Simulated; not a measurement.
# K2LiAlF6, a composed functional: a self-consistent calculation at fixed positions

Program: an electronic-structure code (development build), plane waves with its own PAW datasets. The cell is strained, with displaced atoms. It was generated, and needn't be a real material.

## Input

Lengths are in Å, energies in eV and positions fractional. Keys for the starting density, mixing and convergence are left out.

```yaml
crystal:
  lattice:
    - [-0.025307, 3.95415, 3.982184]
    - [3.97629, -0.001555, 3.958433]
    - [4.00183, 3.955938, -0.027095]
  atoms:
    - { symbol: K, position: [0.228695, 0.314365, 0.248468] }
    - { symbol: K, position: [0.789125, 0.711677, 0.765202] }
    - { symbol: Li, position: [0.483793, 0.538315, 0.491085] }
    - { symbol: Al, position: [0.988312, 0.010436, 0.008611] }
    - { symbol: F, position: [0.758228, 0.260845, 0.20279] }
    - { symbol: F, position: [0.218042, 0.773352, 0.264348] }
    - { symbol: F, position: [0.23908, 0.810216, 0.738061] }
    - { symbol: F, position: [0.726714, 0.233546, 0.762505] }
    - { symbol: F, position: [0.243686, 0.212667, 0.788128] }
    - { symbol: F, position: [0.76883, 0.690584, 0.252055] }
kpoints:
  mp_grid: { grid: [2, 2, 2], shift: [0, 0, 0] }
magnetization:
  spin_polarized: false
scf:
  occupations: { method: fermi_dirac }
hamiltonian:
  pseudopotentials: { kind: paw }
  xc:
    exchange: pbe
    correlation: pbe
    exx: { coeff: 0.465, omega: 0.146 }
basis:
  ecutwfc: 420
```

## Result

The hybrid ran on the mesh above. Its free energy and density were then corrected to a 4×4×4 mesh, by adding the change that a PBE run showed between the two meshes.

- Free energy: -8685.0617 eV per cell, -868.5062 eV per atom (its zero depends on the PAW datasets)
- Valence electrons: 66
- k-points at the start of the run: 8
- Spin: not polarised

Electrons near each atom are the smooth valence density's integral over a sphere (radii in Å: K 1.40, Li 1.40, Al 1.40, F 0.96). The spheres may overlap, only waves up to 11 Å⁻¹ are summed, and the values aren't ionic charges.

| Atom | Electrons |
|---|---|
| K 1 | 7.89 |
| K 2 | 7.87 |
| Li 3 | 3.56 |
| Al 4 | 3.35 |
| F 5 | 6.83 |
| F 6 | 6.81 |
| F 7 | 6.80 |
| F 8 | 6.78 |
| F 9 | 6.82 |
| F 10 | 6.80 |

Long-wave Fourier components of the smooth valence density, as its integral over the cell times exp(-iG·r), in electrons:

| h k l | d, Å | Re | Im |
|---|---|---|---|
| 0 0 1 | 4.617 | 2.44 | -0.08 |
| 1 0 0 | 4.614 | 3.63 | -0.26 |
| 0 1 0 | 4.578 | -2.54 | 0.03 |
| 1 1 1 | 4.575 | -0.05 | -0.38 |
| 0 1 1 | 4.002 | 3.35 | 2.33 |
| 1 1 0 | 3.984 | 3.02 | -2.68 |
| 1 0 1 | 3.956 | 2.94 | 0.76 |
| 1 0 -1 | 2.841 | 0.95 | 3.66 |
| 1 1 2 | 2.813 | 1.04 | -3.50 |
| 1 -1 0 | 2.813 | -0.41 | -7.21 |
| 0 1 -1 | 2.808 | 0.22 | -10.4 |
| 2 1 1 | 2.806 | 0.72 | -6.10 |
| 1 2 1 | 2.805 | 1.49 | -4.51 |
| 0 1 2 | 2.418 | -1.91 | -0.25 |

This state isn't known to be the ground state.
